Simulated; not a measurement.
# H2Cl, PBE: a self-consistent calculation at fixed positions

Program: an electronic-structure code (development build), plane waves with its own PAW datasets. The cell is a crystal's, with a point defect. It was generated, and needn't be a real material.

## Input

Lengths are in Å, energies in eV and positions fractional. Keys for the starting density, mixing and convergence are left out.

```yaml
crystal:
  lattice:
    - [-2.72784, 0.021667, 2.761742]
    - [2.759892, -0.01767, 2.793794]
    - [-0.039337, 5.567969, 0.003997]
  atoms:
    - { symbol: H, position: [0.017018, 0.0063, 0.004668] }
    - { symbol: H, position: [0.49813, 0.515938, 0.492594] }
    - { symbol: Cl, position: [0.496552, 0.508212, 0.000631] }
kpoints:
  mp_grid: { grid: [5, 5, 3], shift: [0.5, 0.0, 0.5] }
magnetization:
  spin_polarized: false
scf:
  occupations: { method: cold, width: 0.1142 }
  lower_state_search: "off"
hamiltonian:
  pseudopotentials: { kind: paw }
  xc: pbe
basis:
  ecutwfc: 420
```

## Result

- Free energy: -1105.9767 eV per cell, -368.6589 eV per atom (its zero depends on the PAW datasets)
- Energy extrapolated to zero smearing: -1105.9745 eV per cell
- Valence electrons: 9
- k-points at the start of the run: 38
- Spin: not polarised

Electrons near each atom are the smooth valence density's integral over a sphere (radii in Å: H 0.66, Cl 1.28). The spheres may overlap, only waves up to 11 Å⁻¹ are summed, and the values aren't ionic charges.

| Atom | Electrons |
|---|---|
| H 1 | 0.34 |
| H 2 | 0.38 |
| Cl 3 | 5.89 |

Long-wave Fourier components of the smooth valence density, as its integral over the cell times exp(-iG·r), in electrons:

| h k l | d, Å | Re | Im |
|---|---|---|---|
| 0 0 1 | 5.567 | 5.69 | -0.08 |
| 0 1 0 | 3.927 | -4.67 | 0.28 |
| 1 0 0 | 3.881 | -4.62 | -0.18 |
| 0 1 -1 | 3.223 | -2.72 | 0.09 |
| 1 0 1 | 3.201 | -2.69 | -0.11 |
| 0 1 1 | 3.195 | -2.68 | 0.15 |
| 1 0 -1 | 3.167 | -2.65 | -0.17 |
| 0 0 2 | 2.784 | 3.90 | 0.00 |
| 1 1 0 | 2.778 | 3.86 | -0.20 |
| 1 -1 0 | 2.744 | 3.79 | 0.23 |
| 1 1 1 | 2.487 | 2.38 | -0.13 |
| 1 1 -1 | 2.484 | 2.38 | -0.05 |
| 1 -1 1 | 2.475 | 2.37 | 0.06 |
| 1 -1 -1 | 2.447 | 2.30 | 0.14 |

This state isn't known to be the ground state.
